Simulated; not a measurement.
# Co2La2Si2, PBE: a self-consistent calculation at fixed positions

Program: an electronic-structure code (development build), plane waves with its own PAW datasets. The cell is a known structure type with other elements put in, at an estimated volume. It was generated, and needn't be a real material.

## Input

Lengths are in Å, energies in eV and positions fractional. Keys for the starting density, mixing and convergence are left out.

```yaml
crystal:
  lattice:
    - [4.169729, 0.0, 0.0]
    - [0.0, 4.169729, 0.0]
    - [0.0, 0.0, 6.843448]
  atoms:
    - { symbol: Co, position: [0.75, 0.25, 0.0] }
    - { symbol: Co, position: [0.25, 0.75, 0.0] }
    - { symbol: La, position: [0.25, 0.25, 0.676] }
    - { symbol: La, position: [0.75, 0.75, 0.324] }
    - { symbol: Si, position: [0.25, 0.25, 0.173] }
    - { symbol: Si, position: [0.75, 0.75, 0.827] }
kpoints:
  mp_grid: { grid: [4, 4, 3], shift: [0.5, 0.5, 0.0] }
magnetization:
  spin_polarized: false
scf:
  occupations: { method: fermi_dirac }
  lower_state_search: "off"
hamiltonian:
  pseudopotentials: { kind: paw }
  xc: pbe
basis:
  ecutwfc: 420
```

## Result

- Free energy: -24028.0802 eV per cell, -4004.6800 eV per atom (its zero depends on the PAW datasets)
- Energy extrapolated to zero smearing: -24027.9915 eV per cell
- Valence electrons: 64
- k-points at the start of the run: 6
- Spin: not polarised

Electrons near each atom are the smooth valence density's integral over a sphere (radii in Å: Co 1.39, La 1.40, Si 1.40). The spheres may overlap, only waves up to 11 Å⁻¹ are summed, and the values aren't ionic charges.

| Atom | Electrons |
|---|---|
| Co 1 | 16.86 |
| Co 2 | 16.86 |
| La 3 | 8.30 |
| La 4 | 8.30 |
| Si 5 | 3.54 |
| Si 6 | 3.54 |

Long-wave Fourier components of the smooth valence density, as its integral over the cell times exp(-iG·r), in electrons:

| h k l | d, Å | Re | Im |
|---|---|---|---|
| 0 0 1 | 6.843 | 27.1 | 0.00 |
| 0 1 1 | 3.561 | 6.36 | 0.00 |
| 0 1 -1 | 3.561 | -6.36 | 0.00 |
| 1 0 1 | 3.561 | 6.36 | 0.00 |
| 1 0 -1 | 3.561 | -6.36 | 0.00 |
| 0 0 2 | 3.422 | 18.9 | 0.00 |
| 1 1 0 | 2.948 | 15.2 | 0.00 |
| 1 -1 0 | 2.948 | -15.2 | 0.00 |
| 1 1 1 | 2.708 | 26.2 | 0.00 |
| 1 1 -1 | 2.708 | 26.2 | 0.00 |
| 1 -1 1 | 2.708 | -26.2 | 0.00 |
| 1 -1 -1 | 2.708 | -26.2 | 0.00 |
| 0 1 2 | 2.645 | -6.07 | 0.00 |
| 0 1 -2 | 2.645 | 6.07 | 0.00 |

This state isn't known to be the ground state.
